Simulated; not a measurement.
# MnZn15O16, r2SCAN: a self-consistent calculation at fixed positions

Program: an electronic-structure code (development build), plane waves with its own PAW datasets. The cell is a crystal's, with a point defect. It was generated, and needn't be a real material.

## Input

Lengths are in Å, energies in eV and positions fractional. Keys for the starting density, mixing and convergence are left out.

```yaml
crystal:
  lattice:
    - [6.56401531, 0.0, 0.0]
    - [-3.28200765, 5.68460401, 0.0]
    - [0.0, 0.0, 10.60088472]
  atoms:
    - { symbol: Mn, position: [0.166666667, 0.833333333, 0.0], spin: 3.0 }
    - { symbol: Zn, position: [0.166666667, 0.833333333, 0.5] }
    - { symbol: Zn, position: [0.166666667, 0.333333333, 0.0] }
    - { symbol: Zn, position: [0.166666667, 0.333333333, 0.5] }
    - { symbol: Zn, position: [0.666666667, 0.833333333, 0.0] }
    - { symbol: Zn, position: [0.666666667, 0.833333333, 0.5] }
    - { symbol: Zn, position: [0.666666667, 0.333333333, 0.0] }
    - { symbol: Zn, position: [0.666666667, 0.333333333, 0.5] }
    - { symbol: Zn, position: [0.333333333, 0.666666667, 0.25] }
    - { symbol: Zn, position: [0.333333333, 0.666666667, 0.75] }
    - { symbol: Zn, position: [0.333333333, 0.166666667, 0.25] }
    - { symbol: Zn, position: [0.333333333, 0.166666667, 0.75] }
    - { symbol: Zn, position: [0.833333333, 0.666666667, 0.25] }
    - { symbol: Zn, position: [0.833333333, 0.666666667, 0.75] }
    - { symbol: Zn, position: [0.833333333, 0.166666667, 0.25] }
    - { symbol: Zn, position: [0.833333333, 0.166666667, 0.75] }
    - { symbol: O, position: [0.166666667, 0.833333333, 0.1895] }
    - { symbol: O, position: [0.166666667, 0.833333333, 0.6895] }
    - { symbol: O, position: [0.166666667, 0.333333333, 0.1895] }
    - { symbol: O, position: [0.166666667, 0.333333333, 0.6895] }
    - { symbol: O, position: [0.666666667, 0.833333333, 0.1895] }
    - { symbol: O, position: [0.666666667, 0.833333333, 0.6895] }
    - { symbol: O, position: [0.666666667, 0.333333333, 0.1895] }
    - { symbol: O, position: [0.666666667, 0.333333333, 0.6895] }
    - { symbol: O, position: [0.333333333, 0.666666667, 0.4395] }
    - { symbol: O, position: [0.333333333, 0.666666667, 0.9395] }
    - { symbol: O, position: [0.333333333, 0.166666667, 0.4395] }
    - { symbol: O, position: [0.333333333, 0.166666667, 0.9395] }
    - { symbol: O, position: [0.833333333, 0.666666667, 0.4395] }
    - { symbol: O, position: [0.833333333, 0.666666667, 0.9395] }
    - { symbol: O, position: [0.833333333, 0.166666667, 0.4395] }
    - { symbol: O, position: [0.833333333, 0.166666667, 0.9395] }
kpoints:
  mp_grid: { grid: [3, 3, 2], shift: [0.0, 0.0, 0.0] }
magnetization:
  spin_polarized: true
scf:
  occupations: { method: fermi_dirac, width: 0.0184 }
hamiltonian:
  pseudopotentials: { kind: paw }
  xc: r2scan
basis:
  ecutwfc: 500
total_charge: 2
```

## Result

- Free energy: -62910.6677 eV per cell, -1965.9584 eV per atom (its zero depends on the PAW datasets)
- Energy extrapolated to zero smearing: -62910.6628 eV per cell
- Valence electrons: 289
- k-points at the start of the run: 6
- Spin: collinear

Electrons near each atom are the smooth valence density's integral over a sphere (radii in Å: Mn 1.40, Zn 1.40, O 0.95). The spheres may overlap, only waves up to 11 Å⁻¹ are summed, and the values aren't ionic charges. The spin moments are the program's own, from other spheres that don't overlap.

| Atom | Electrons | Spin moment, μB |
|---|---|---|
| Mn 1 | 14.37 | 3.50 |
| Zn 2 | 11.59 | -0.01 |
| Zn 3 | 11.59 | -0.01 |
| Zn 4 | 11.58 | -0.01 |
| Zn 5 | 11.59 | -0.01 |
| Zn 6 | 11.58 | -0.01 |
| Zn 7 | 11.59 | -0.01 |
| Zn 8 | 11.58 | -0.01 |
| Zn 9 | 11.58 | -0.01 |
| Zn 10 | 11.59 | -0.01 |
| Zn 11 | 11.58 | -0.01 |
| Zn 12 | 11.59 | -0.01 |
| Zn 13 | 11.58 | -0.01 |
| Zn 14 | 11.59 | -0.01 |
| Zn 15 | 11.60 | -0.01 |
| Zn 16 | 11.60 | -0.01 |
| O 17 | 5.69 | -0.06 |
| O 18 | 5.69 | -0.03 |
| O 19 | 5.69 | -0.02 |
| O 20 | 5.69 | -0.04 |
| O 21 | 5.69 | -0.02 |
| O 22 | 5.69 | -0.04 |
| O 23 | 5.69 | -0.02 |
| O 24 | 5.69 | -0.04 |
| O 25 | 5.69 | -0.03 |
| O 26 | 5.70 | -0.04 |
| O 27 | 5.69 | -0.03 |
| O 28 | 5.70 | -0.04 |
| O 29 | 5.69 | -0.03 |
| O 30 | 5.70 | -0.04 |
| O 31 | 5.69 | -0.02 |
| O 32 | 5.70 | -0.03 |

Long-wave Fourier components of the smooth valence density, as its integral over the cell times exp(-iG·r), in electrons:

| h k l | d, Å | Re | Im |
|---|---|---|---|
| 0 0 1 | 10.601 | 2.73 | -0.01 |
| 1 0 0 | 5.685 | 1.26 | -2.08 |
| 1 -1 0 | 5.685 | -1.26 | -2.08 |
| 0 1 0 | 5.685 | 1.26 | 2.08 |
| 0 0 2 | 5.300 | 2.36 | -0.09 |
| 1 0 1 | 5.010 | 1.25 | -2.00 |
| 1 0 -1 | 5.010 | 1.19 | -2.08 |
| 1 -1 1 | 5.010 | -1.19 | -2.08 |
| 1 -1 -1 | 5.010 | -1.25 | -2.00 |
| 0 1 1 | 5.010 | 1.19 | 2.08 |
| 0 1 -1 | 5.010 | 1.25 | 2.00 |
| 0 1 2 | 3.877 | 1.12 | 1.93 |
| 0 1 -2 | 3.877 | 1.11 | 1.85 |
| 1 0 2 | 3.877 | 1.11 | -1.85 |

This state isn't known to be the ground state.
